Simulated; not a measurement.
# Na4Ag2Sb2, a composed functional: a self-consistent calculation at fixed positions

Program: an electronic-structure code (development build), plane waves with its own PAW datasets. The cell is a known structure type with other elements put in, at an estimated volume, with no exact symmetry. It was generated, and needn't be a real material.

## Input

Lengths are in Å, energies in eV and positions fractional. Keys for the starting density, mixing and convergence are left out.

```yaml
crystal:
  lattice:
    - [4.68126042, 3.97857542, -0.02284924]
    - [4.63689446, -3.92641162, -0.02251313]
    - [0.02818231, 0.00024588, -5.74964428]
  atoms:
    - { symbol: Na, position: [0.682563, 0.967829, 0.778445] }
    - { symbol: Na, position: [0.291418, 0.069158, 0.288375] }
    - { symbol: Na, position: [0.94858, 0.689364, 0.2549] }
    - { symbol: Na, position: [0.0296, 0.329777, 0.736561] }
    - { symbol: Ag, position: [0.474931, 0.426278, 0.986007] }
    - { symbol: Ag, position: [0.459681, 0.473087, 0.461831] }
    - { symbol: Sb, position: [0.241828, 0.762149, 0.773379] }
    - { symbol: Sb, position: [0.820917, 0.198397, 0.218922] }
kpoints:
  mp_grid: { grid: [3, 3, 3], shift: [0.5, 0.0, 0.0] }
magnetization:
  spin_polarized: false
scf:
  occupations: { method: fermi_dirac, width: 0.0882 }
  lower_state_search: "off"
hamiltonian:
  pseudopotentials: { kind: paw }
  xc: { exchange: r2scan, correlation: pbesol }
basis:
  ecutwfc: 500
```

## Result

- Free energy: -34206.7287 eV per cell, -4275.8411 eV per atom (its zero depends on the PAW datasets)
- Energy extrapolated to zero smearing: -34206.7286 eV per cell
- Valence electrons: 104
- k-points at the start of the run: 14
- Spin: not polarised

Electrons near each atom are the smooth valence density's integral over a sphere (radii in Å: Na 1.40, Ag 1.40, Sb 1.40). The spheres may overlap, only waves up to 11 Å⁻¹ are summed, and the values aren't ionic charges.

| Atom | Electrons |
|---|---|
| Na 1 | 8.23 |
| Na 2 | 8.26 |
| Na 3 | 8.23 |
| Na 4 | 8.24 |
| Ag 5 | 18.15 |
| Ag 6 | 18.06 |
| Sb 7 | 13.21 |
| Sb 8 | 13.21 |

Long-wave Fourier components of the smooth valence density, as the integral over the cell of the density times exp(-iG·r), in electrons:

| h k l | d, Å | Re | Im |
|---|---|---|---|
| 1 0 0 | 6.061 | -16.8 | -7.55 |
| 0 1 0 | 5.995 | -18.4 | -11.2 |
| 0 0 1 | 5.749 | 3.40 | -2.35 |
| 1 1 0 | 4.659 | 31.9 | 14.3 |
| 1 0 1 | 4.185 | 9.97 | 1.67 |
| 0 1 1 | 4.162 | -10.8 | -3.83 |
| 1 0 -1 | 4.158 | -11.0 | 7.56 |
| 0 1 -1 | 4.136 | 14.5 | -2.90 |
| 1 -1 0 | 3.952 | 7.18 | 2.63 |
| 1 1 1 | 3.637 | 2.86 | 3.42 |
| 1 1 -1 | 3.602 | 3.60 | 6.38 |
| 1 -1 1 | 3.257 | -21.4 | -10.6 |
| 1 -1 -1 | 3.257 | 14.8 | 7.58 |
| 2 0 0 | 3.031 | 10.2 | 16.1 |

This state isn't known to be the ground state.
